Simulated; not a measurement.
# C2Cl2O4Ge2, r2SCAN: a self-consistent calculation at fixed positions

Program: an electronic-structure code (development build), plane waves with its own PAW datasets. The cell is a known structure type with other elements put in, at an estimated volume. It was generated, and needn't be a real material.

## Input

Lengths are in Å, energies in eV and positions fractional. Keys for the starting density, mixing and convergence are left out.

```yaml
crystal:
  lattice:
    - [2.832509, 2.799278, 0.0]
    - [2.832509, -2.799278, 0.0]
    - [0.819187, 0.0, -8.945972]
  atoms:
    - { symbol: C, position: [0.633, 0.367, 0.5] }
    - { symbol: C, position: [0.367, 0.633, 0.5] }
    - { symbol: Cl, position: [0.273, 0.273, 0.8811] }
    - { symbol: Cl, position: [0.727, 0.727, 0.1189] }
    - { symbol: O, position: [0.788, 0.328, 0.6109] }
    - { symbol: O, position: [0.672, 0.212, 0.3891] }
    - { symbol: O, position: [0.212, 0.672, 0.3891] }
    - { symbol: O, position: [0.328, 0.788, 0.6109] }
    - { symbol: Ge, position: [0.7732, 0.7732, 0.777] }
    - { symbol: Ge, position: [0.2268, 0.2268, 0.223] }
kpoints:
  mp_grid: { grid: [5, 5, 2], shift: [0.5, 0.5, 0.5] }
magnetization:
  spin_polarized: false
scf:
  occupations: { method: fermi_dirac }
  lower_state_search: "off"
hamiltonian:
  pseudopotentials: { kind: paw }
  xc: r2scan
total_charge: 1
basis:
  ecutwfc: 500
```

## Result

- Free energy: -13553.3226 eV per cell, -1355.3323 eV per atom (its zero depends on the PAW datasets)
- Energy extrapolated to zero smearing: -13553.2448 eV per cell
- Valence electrons: 73
- k-points at the start of the run: 15
- Spin: not polarised

Electrons near each atom are the smooth valence density's integral over a sphere (radii in Å: C 1.06, Cl 1.28, O 0.95, Ge 1.40). The spheres may overlap, only waves up to 11 Å⁻¹ are summed, and the values aren't ionic charges.

| Atom | Electrons |
|---|---|
| C 1 | 6.10 |
| C 2 | 6.10 |
| Cl 3 | 6.07 |
| Cl 4 | 6.07 |
| O 5 | 6.02 |
| O 6 | 6.02 |
| O 7 | 6.02 |
| O 8 | 6.02 |
| Ge 9 | 12.06 |
| Ge 10 | 12.06 |

Long-wave Fourier components of the smooth valence density, as its integral over the cell times exp(-iG·r), in electrons:

| h k l | d, Å | Re | Im |
|---|---|---|---|
| 0 0 1 | 8.946 | -11.2 | 0.00 |
| 0 0 2 | 4.473 | -11.0 | 0.00 |
| 0 1 0 | 3.974 | -4.19 | 0.00 |
| 1 0 0 | 3.974 | -4.19 | 0.00 |
| 0 1 1 | 3.721 | -10.2 | 0.00 |
| 1 0 1 | 3.721 | -10.2 | 0.00 |
| 0 1 -1 | 3.548 | 19.4 | 0.00 |
| 1 0 -1 | 3.548 | 19.4 | 0.00 |
| 0 1 2 | 3.070 | -4.44 | 0.00 |
| 1 0 2 | 3.070 | -4.44 | 0.00 |
| 0 0 3 | 2.982 | -8.72 | 0.00 |
| 0 1 -2 | 2.880 | -6.69 | 0.00 |
| 1 0 -2 | 2.880 | -6.69 | 0.00 |
| 1 1 0 | 2.821 | -6.84 | 0.00 |

This state isn't known to be the ground state.
